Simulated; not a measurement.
# O8V2Bi2, a composed functional +U: a self-consistent calculation at fixed positions

Program: an electronic-structure code (development build), plane waves with its own PAW datasets. The cell is a known structure type with other elements put in, at an estimated volume. It was generated, and needn't be a real material.

## Input

Lengths are in Å, energies in eV and positions fractional. Keys for the starting density, mixing and convergence are left out.

```yaml
crystal:
  lattice:
    - [3.7717, 0.0, 0.0]
    - [1.88585, -7.326274, 0.0]
    - [0.0, 0.0, -5.436985]
  atoms:
    - { symbol: O, position: [0.188, 0.624, 0.515] }
    - { symbol: O, position: [0.812, 0.376, 0.015] }
    - { symbol: O, position: [0.812, 0.376, 0.485] }
    - { symbol: O, position: [0.188, 0.624, 0.985] }
    - { symbol: V, position: [0.0839, 0.8322, 0.75] }
    - { symbol: V, position: [0.9161, 0.1678, 0.25] }
    - { symbol: Bi, position: [0.312, 0.376, 0.75] }
    - { symbol: Bi, position: [0.688, 0.624, 0.25] }
    - { symbol: O, position: [0.591, 0.818, 0.75] }
    - { symbol: O, position: [0.409, 0.182, 0.25] }
    - { symbol: O, position: [0.0, 0.0, 0.0] }
    - { symbol: O, position: [0.0, 0.0, 0.5] }
kpoints:
  mp_grid: { grid: [5, 3, 4], shift: [0.5, 0.0, 0.5] }
magnetization:
  spin_polarized: false
scf:
  occupations: { method: fermi_dirac, width: 0.0605 }
  lower_state_search: "off"
hamiltonian:
  pseudopotentials: { kind: paw }
  xc:
    exchange: { pbe: { weight: 1.0, kappa: 0.911, mu: 0.1775 } }
    correlation: lda
  hubbard:
    projectors: all-electron-ortho-atomic
    sites: [{ species: V, l: d, u_eff: 4.55 }]
basis:
  ecutwfc: 420
```

## Result

- Free energy: -35265.5051 eV per cell, -2938.7921 eV per atom (its zero depends on the PAW datasets)
- Energy extrapolated to zero smearing: -35265.5048 eV per cell
- Valence electrons: 104
- k-points at the start of the run: 16
- Spin: not polarised

Electrons near each atom are the smooth valence density's integral over a sphere (radii in Å: O 0.95, V 1.40, Bi 1.40). The spheres may overlap, only waves up to 11 Å⁻¹ are summed, and the values aren't ionic charges.

| Atom | Electrons |
|---|---|
| O 1 | 5.75 |
| O 2 | 5.75 |
| O 3 | 5.75 |
| O 4 | 5.75 |
| V 5 | 13.49 |
| V 6 | 13.49 |
| Bi 7 | 12.71 |
| Bi 8 | 12.71 |
| O 9 | 5.70 |
| O 10 | 5.70 |
| O 11 | 5.73 |
| O 12 | 5.73 |

Eigenvalues of the Hubbard occupation matrices (for one spin):

- V 5 3d: 0.24 0.27 0.28 0.37 0.38
- V 6 3d: 0.24 0.27 0.28 0.37 0.38

Long-wave Fourier components of the smooth valence density, as its integral over the cell times exp(-iG·r), in electrons:

| h k l | d, Å | Re | Im |
|---|---|---|---|
| 0 1 0 | 7.326 | -7.09 | 0.00 |
| 0 1 1 | 4.366 | -13.5 | 0.00 |
| 0 1 -1 | 4.366 | 13.5 | 0.00 |
| 0 2 0 | 3.663 | -5.56 | 0.00 |
| 1 0 0 | 3.653 | 17.7 | 0.00 |
| 1 1 0 | 3.653 | 17.7 | 0.00 |
| 0 2 1 | 3.038 | -35.0 | 0.00 |
| 0 2 -1 | 3.038 | 35.0 | 0.00 |
| 1 0 1 | 3.032 | 19.5 | 0.00 |
| 1 0 -1 | 3.032 | -19.5 | 0.00 |
| 1 1 1 | 3.032 | -19.5 | 0.00 |
| 1 1 -1 | 3.032 | 19.5 | 0.00 |
| 1 2 0 | 2.985 | 7.82 | 0.00 |
| 1 -1 0 | 2.985 | 7.82 | 0.00 |

This state isn't known to be the ground state.
